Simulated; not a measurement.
# W2, PBEsol with spin-orbit coupling: a self-consistent calculation at fixed positions

Program: an electronic-structure code (development build), plane waves with its own PAW datasets. The cell matches entry 9006489 of the Crystallography Open Database, at 1.035 times its volume per atom.

## Input

Lengths are in Å, energies in eV and positions fractional. Keys for the starting density, mixing and convergence are left out.

```yaml
crystal:
  lattice:
    - [0.0, 3.21039908, 0.0]
    - [1.60519954, -1.60519954, 1.60519954]
    - [-3.21039908, 0.0, 3.21039908]
  atoms:
    - { symbol: W, position: [0.0, 0.0, 0.0], spin: 1, spin_axis: [-0.70711, 0.0, 0.70711] }
    - { symbol: W, position: [0.5, 0.0, 0.5], spin: 1, spin_axis: [-0.70711, 0.0, 0.70711] }
kpoints:
  mp_grid: { grid: [7, 8, 4], shift: [0.5, 0.5, 0.5] }
magnetization:
  noncollinear: true
  spin_orbit: true
scf:
  occupations: { method: fermi_dirac }
hamiltonian:
  pseudopotentials: { kind: paw_fr }
  xc: pbesol
basis:
  ecutwfc: 420
```

## Result

- Free energy: -20561.4216 eV per cell, -10280.7108 eV per atom (its zero depends on the PAW datasets)
- Energy extrapolated to zero smearing: -20561.4042 eV per cell
- Valence electrons: 28
- k-points at the start of the run: 56
- Spin: spinor wavefunctions, with every site's spin moment under 0.01 μB

Electrons near each atom are the smooth valence density's integral over a sphere (radii in Å: W 1.40). The spheres may overlap, only waves up to 11 Å⁻¹ are summed, and the values aren't ionic charges.

| Atom | Electrons |
|---|---|
| W 1 | 12.56 |
| W 2 | 12.56 |

Long-wave Fourier components of the smooth valence density, as its integral over the cell times exp(-iG·r), in electrons:

| h k l | d, Å | Re | Im |
|---|---|---|---|
| 0 0 2 | 2.270 | 9.77 | 0.00 |
| 0 1 0 | 2.270 | 9.77 | 0.00 |
| 1 0 1 | 2.270 | 9.76 | 0.00 |
| 1 0 -1 | 2.270 | 9.76 | 0.00 |
| 1 -1 1 | 2.270 | 9.78 | 0.00 |
| 1 -1 -1 | 2.270 | 9.78 | 0.00 |
| 0 1 2 | 1.605 | 4.46 | 0.00 |
| 0 1 -2 | 1.605 | 4.46 | 0.00 |
| 2 -1 0 | 1.605 | 4.46 | 0.00 |
| 1 0 3 | 1.311 | 2.16 | 0.00 |
| 1 0 -3 | 1.311 | 2.16 | 0.00 |
| 1 1 1 | 1.311 | 2.16 | 0.00 |
| 1 1 -1 | 1.311 | 2.16 | 0.00 |
| 1 -2 1 | 1.311 | 2.16 | 0.00 |

This state isn't known to be the ground state.
